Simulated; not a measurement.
# IrCl, PBE: a self-consistent calculation at fixed positions

Program: an electronic-structure code (development build), plane waves with its own PAW datasets. The cell is a known structure type with other elements put in, at an estimated volume. It was generated, and needn't be a real material.

## Input

Lengths are in Å, energies in eV and positions fractional. Keys for the starting density, mixing and convergence are left out.

```yaml
crystal:
  lattice:
    - [0.0, 2.849912, 2.849912]
    - [2.849912, 0.0, 2.849912]
    - [2.849912, 2.849912, 0.0]
  atoms:
    - { symbol: Ir, position: [0.0, 0.0, 0.0] }
    - { symbol: Cl, position: [0.25, 0.25, 0.25] }
kpoints:
  mp_grid: { grid: [6, 6, 6], shift: [0.0, 0.0, 0.0] }
magnetization:
  spin_polarized: false
scf:
  occupations: { method: fermi_dirac }
  lower_state_search: "off"
hamiltonian:
  pseudopotentials: { kind: paw }
  xc: pbe
basis:
  ecutwfc: 420
```

## Result

- Free energy: -13012.0292 eV per cell, -6506.0146 eV per atom (its zero depends on the PAW datasets)
- Energy extrapolated to zero smearing: -13011.9706 eV per cell
- Valence electrons: 24
- k-points at the start of the run: 16
- Spin: not polarised

Electrons near each atom are the smooth valence density's integral over a sphere (radii in Å: Ir 1.40, Cl 1.28). The spheres may overlap, only waves up to 11 Å⁻¹ are summed, and the values aren't ionic charges.

| Atom | Electrons |
|---|---|
| Ir 1 | 15.70 |
| Cl 2 | 6.30 |

Long-wave Fourier components of the smooth valence density, as its integral over the cell times exp(-iG·r), in electrons:

| h k l | d, Å | Re | Im |
|---|---|---|---|
| 0 0 1 | 3.291 | 10.8 | -3.79 |
| 0 1 0 | 3.291 | 10.8 | -3.79 |
| 1 0 0 | 3.291 | 10.8 | -3.79 |
| 1 1 1 | 3.291 | 10.8 | 3.79 |
| 0 1 1 | 2.850 | 6.32 | 0.00 |
| 1 0 1 | 2.850 | 6.32 | 0.00 |
| 1 1 0 | 2.850 | 6.32 | 0.00 |
| 1 2 1 | 2.015 | 7.26 | 0.00 |
| 2 1 1 | 2.015 | 7.26 | 0.00 |
| 0 1 -1 | 2.015 | 7.26 | 0.00 |
| 1 0 -1 | 2.015 | 7.26 | 0.00 |
| 1 1 2 | 2.015 | 7.26 | 0.00 |
| 1 -1 0 | 2.015 | 7.26 | 0.00 |
| 0 1 2 | 1.719 | 4.21 | 0.68 |

This state isn't known to be the ground state.
